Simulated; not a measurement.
# Cr2Fe2S4, PBEsol: a self-consistent calculation at fixed positions

Program: an electronic-structure code (development build), plane waves with its own PAW datasets. The cell is a known structure type with other elements put in, at an estimated volume. It was generated, and needn't be a real material.

## Input

Lengths are in Å, energies in eV and positions fractional. Keys for the starting density, mixing and convergence are left out.

```yaml
crystal:
  lattice:
    - [0.0, 5.24829094, 0.0]
    - [5.24829094, 0.0, 0.0]
    - [2.62414497, 2.62414497, -5.15814814]
  atoms:
    - { symbol: Cr, position: [0.0, 0.0, 0.0], spin: 3, spin_axis: [0.32023, 0.70796, -0.62947] }
    - { symbol: Cr, position: [0.75, 0.25, 0.5], spin: 3, spin_axis: [-0.45137, 0.09514, 0.88725] }
    - { symbol: Fe, position: [0.5, 0.5, 0.0], spin: 4, spin_axis: [0.32023, 0.70796, -0.62947] }
    - { symbol: Fe, position: [0.25, 0.75, 0.5], spin: 4, spin_axis: [-0.45137, 0.09514, 0.88725] }
    - { symbol: S, position: [0.375, 0.395, 0.75] }
    - { symbol: S, position: [0.605, 0.125, 0.25] }
    - { symbol: S, position: [0.875, 0.855, 0.75] }
    - { symbol: S, position: [0.145, 0.625, 0.25] }
kpoints:
  mp_grid: { grid: [4, 4, 4], shift: [0.0, 0.0, 0.5] }
magnetization:
  noncollinear: true
  spin_orbit: false
scf:
  occupations: { method: fermi_dirac }
hamiltonian:
  pseudopotentials: { kind: paw }
  xc: pbesol
basis:
  ecutwfc: 420
```

## Result

- Free energy: -19138.5839 eV per cell, -2392.3230 eV per atom (its zero depends on the PAW datasets)
- Energy extrapolated to zero smearing: -19138.4863 eV per cell
- Valence electrons: 84
- k-points at the start of the run: 11
- Spin: spinor wavefunctions
- Total spin moment of the cell: about (0.0, 0.0, 0.0) μB

Electrons near each atom are the smooth valence density's integral over a sphere (radii in Å: Cr 1.40, Fe 1.40, S 1.32). The spheres may overlap, only waves up to 11 Å⁻¹ are summed, and the values aren't ionic charges. The spin moments are the program's own, under a smooth weight round each atom that overlaps its neighbours', so an atom can show some of a neighbour's spin and they needn't add up to the total.

| Atom | Electrons | Spin moment (x, y, z), μB |
|---|---|---|
| Cr 1 | 13.39 | -0.40, 2.46, 0.79 |
| Cr 2 | 13.39 | -0.40, 2.46, 0.79 |
| Fe 3 | 16.02 | 0.40, -2.42, -0.79 |
| Fe 4 | 16.02 | 0.39, -2.43, -0.77 |
| S 5 | 5.65 | 0.02, -0.11, -0.04 |
| S 6 | 5.65 | 0.02, -0.11, -0.04 |
| S 7 | 5.65 | 0.02, -0.11, -0.04 |
| S 8 | 5.65 | 0.02, -0.11, -0.04 |

Long-wave Fourier components of the smooth valence density, as its integral over the cell times exp(-iG·r), in electrons:

| h k l | d, Å | Re | Im |
|---|---|---|---|
| 0 1 0 | 4.678 | -2.86 | 2.86 |
| 0 1 1 | 4.678 | -2.86 | -2.86 |
| 1 0 0 | 4.678 | -2.86 | -2.86 |
| 1 0 1 | 4.678 | -2.86 | 2.86 |
| 1 1 0 | 3.013 | 41.5 | 10.5 |
| 1 1 2 | 3.013 | 41.5 | -10.5 |
| 1 -1 1 | 3.013 | 41.5 | 10.5 |
| 1 -1 -1 | 3.013 | 41.5 | -10.5 |
| 0 1 -1 | 2.876 | -1.60 | -1.60 |
| 1 0 -1 | 2.876 | -1.60 | 1.60 |
| 0 1 2 | 2.876 | -1.60 | 1.60 |
| 1 0 2 | 2.876 | -1.60 | -1.60 |
| 0 2 1 | 2.624 | 30.1 | 0.00 |
| 2 0 1 | 2.624 | 30.1 | 0.00 |

This state isn't known to be the ground state.
